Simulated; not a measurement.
# YIr2Si2, PBE: a self-consistent calculation at fixed positions

Program: an electronic-structure code (development build), plane waves with its own PAW datasets. The cell matches entry 1538248 of the Crystallography Open Database, at 1.030 times its volume per atom.

## Input

Lengths are in Å, energies in eV and positions fractional. Keys for the starting density, mixing and convergence are left out.

```yaml
crystal:
  lattice:
    - [0.0, 4.090733, 0.0]
    - [4.090733, 0.0, 0.0]
    - [2.045366, 2.045366, -5.00231]
  atoms:
    - { symbol: "Y", position: [0.0, 0.0, 0.0] }
    - { symbol: Ir, position: [0.75, 0.25, 0.5] }
    - { symbol: Ir, position: [0.25, 0.75, 0.5] }
    - { symbol: Si, position: [0.375, 0.375, 0.25] }
    - { symbol: Si, position: [0.625, 0.625, 0.75] }
kpoints:
  mp_grid: { grid: [5, 5, 4], shift: [0.5, 0.5, 0.5] }
magnetization:
  spin_polarized: false
scf:
  occupations: { method: fermi_dirac }
  lower_state_search: "off"
hamiltonian:
  pseudopotentials: { kind: paw }
  xc: pbe
basis:
  ecutwfc: 420
```

## Result

- Free energy: -28996.3357 eV per cell, -5799.2671 eV per atom (its zero depends on the PAW datasets)
- Energy extrapolated to zero smearing: -28996.3077 eV per cell
- Valence electrons: 53
- k-points at the start of the run: 30
- Spin: not polarised

Electrons near each atom are the smooth valence density's integral over a sphere (radii in Å: Y 1.40, Ir 1.40, Si 1.40). The spheres may overlap, only waves up to 11 Å⁻¹ are summed, and the values aren't ionic charges.

| Atom | Electrons |
|---|---|
| Y 1 | 8.85 |
| Ir 2 | 16.27 |
| Ir 3 | 16.27 |
| Si 4 | 4.03 |
| Si 5 | 4.03 |

Long-wave Fourier components of the smooth valence density, as its integral over the cell times exp(-iG·r), in electrons:

| h k l | d, Å | Re | Im |
|---|---|---|---|
| 0 0 1 | 5.002 | -19.7 | 0.00 |
| 0 1 0 | 3.786 | 4.06 | 0.00 |
| 1 0 0 | 3.786 | 4.06 | 0.00 |
| 1 0 1 | 3.786 | 4.06 | 0.00 |
| 0 1 1 | 3.786 | 4.06 | 0.00 |
| 1 1 1 | 2.893 | -12.3 | 0.00 |
| 1 -1 0 | 2.893 | -12.3 | 0.00 |
| 0 1 -1 | 2.585 | 5.22 | 0.00 |
| 1 0 -1 | 2.585 | 5.22 | 0.00 |
| 0 1 2 | 2.585 | 5.22 | 0.00 |
| 1 0 2 | 2.585 | 5.22 | 0.00 |
| 1 1 0 | 2.504 | 20.2 | 0.00 |
| 1 1 2 | 2.504 | 20.2 | 0.00 |
| 1 -1 1 | 2.504 | 20.2 | 0.00 |

This state isn't known to be the ground state.
